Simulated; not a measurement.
# Ti2Ca2Si2O10, a composed functional: a self-consistent calculation at fixed positions

Program: an electronic-structure code (development build), plane waves with its own PAW datasets. The cell matches entry 9001844 of the Crystallography Open Database, at 1.022 times its volume per atom.

## Input

Lengths are in Å, energies in eV and positions fractional. Keys for the starting density, mixing and convergence are left out.

```yaml
crystal:
  lattice:
    - [-7.07808904, 0.0, 0.0]
    - [-1.32343547, -4.38226166, 3.01755412]
    - [-1.32343547, 4.38226166, 3.01755412]
  atoms:
    - { symbol: Ti, position: [0.5, 0.5, 0.5] }
    - { symbol: Ti, position: [0.0, 0.5, 0.5] }
    - { symbol: Ca, position: [0.75, 0.83078, 0.16922] }
    - { symbol: Ca, position: [0.25, 0.16922, 0.83078] }
    - { symbol: Si, position: [0.25, 0.8176, 0.1824] }
    - { symbol: Si, position: [0.75, 0.1824, 0.8176] }
    - { symbol: O, position: [0.25, 0.4295, 0.5705] }
    - { symbol: O, position: [0.75, 0.5705, 0.4295] }
    - { symbol: O, position: [0.0888, 0.1183, 0.2509] }
    - { symbol: O, position: [0.4112, 0.7491, 0.8817] }
    - { symbol: O, position: [0.9112, 0.8817, 0.7491] }
    - { symbol: O, position: [0.5888, 0.2509, 0.1183] }
    - { symbol: O, position: [0.6183, 0.1864, 0.6078] }
    - { symbol: O, position: [0.8817, 0.3922, 0.8136] }
    - { symbol: O, position: [0.3817, 0.8136, 0.3922] }
    - { symbol: O, position: [0.1183, 0.6078, 0.1864] }
kpoints:
  mp_grid: { grid: [3, 4, 4], shift: [0.5, 0.5, 0.5] }
magnetization:
  spin_polarized: false
scf:
  occupations: { method: cold, width: 0.1159 }
  lower_state_search: "off"
hamiltonian:
  pseudopotentials: { kind: paw }
  xc:
    exchange: { pbe: { weight: 1.0, kappa: 0.617, mu: 0.2437 } }
    correlation: lda
basis:
  ecutwfc: 420
```

## Result

- Free energy: -15826.2737 eV per cell, -989.1421 eV per atom (its zero depends on the PAW datasets)
- Energy extrapolated to zero smearing: -15826.2737 eV per cell
- Valence electrons: 112
- k-points at the start of the run: 16
- Spin: not polarised

Electrons near each atom are the smooth valence density's integral over a sphere (radii in Å: Ti 1.40, Ca 1.40, Si 1.40, O 0.95). The spheres may overlap, only waves up to 11 Å⁻¹ are summed, and the values aren't ionic charges.

| Atom | Electrons |
|---|---|
| Ti 1 | 11.88 |
| Ti 2 | 11.88 |
| Ca 3 | 8.51 |
| Ca 4 | 8.51 |
| Si 5 | 6.95 |
| Si 6 | 6.95 |
| O 7 | 5.81 |
| O 8 | 5.81 |
| O 9 | 5.87 |
| O 10 | 5.87 |
| O 11 | 5.87 |
| O 12 | 5.87 |
| O 13 | 5.88 |
| O 14 | 5.88 |
| O 15 | 5.88 |
| O 16 | 5.88 |

Long-wave Fourier components of the smooth valence density, as its integral over the cell times exp(-iG·r), in electrons:

| h k l | d, Å | Re | Im |
|---|---|---|---|
| 0 0 1 | 4.971 | -15.9 | 0.00 |
| 0 1 0 | 4.971 | -15.9 | 0.00 |
| 1 0 1 | 4.782 | 3.13 | 0.00 |
| 1 1 0 | 4.782 | -3.13 | 0.00 |
| 0 1 -1 | 4.382 | 10.2 | 0.00 |
| 1 1 -1 | 3.630 | 0.44 | 0.00 |
| 1 -1 1 | 3.630 | -0.44 | 0.00 |
| 1 0 -1 | 3.434 | 1.49 | 0.00 |
| 1 -1 0 | 3.434 | -1.49 | 0.00 |
| 2 0 1 | 3.251 | -27.7 | 0.00 |
| 2 1 0 | 3.251 | -27.7 | 0.00 |
| 2 0 0 | 3.241 | 1.19 | 0.00 |
| 0 1 1 | 3.018 | 29.2 | 0.00 |
| 2 1 1 | 2.853 | -7.17 | 0.00 |

This state isn't known to be the ground state.
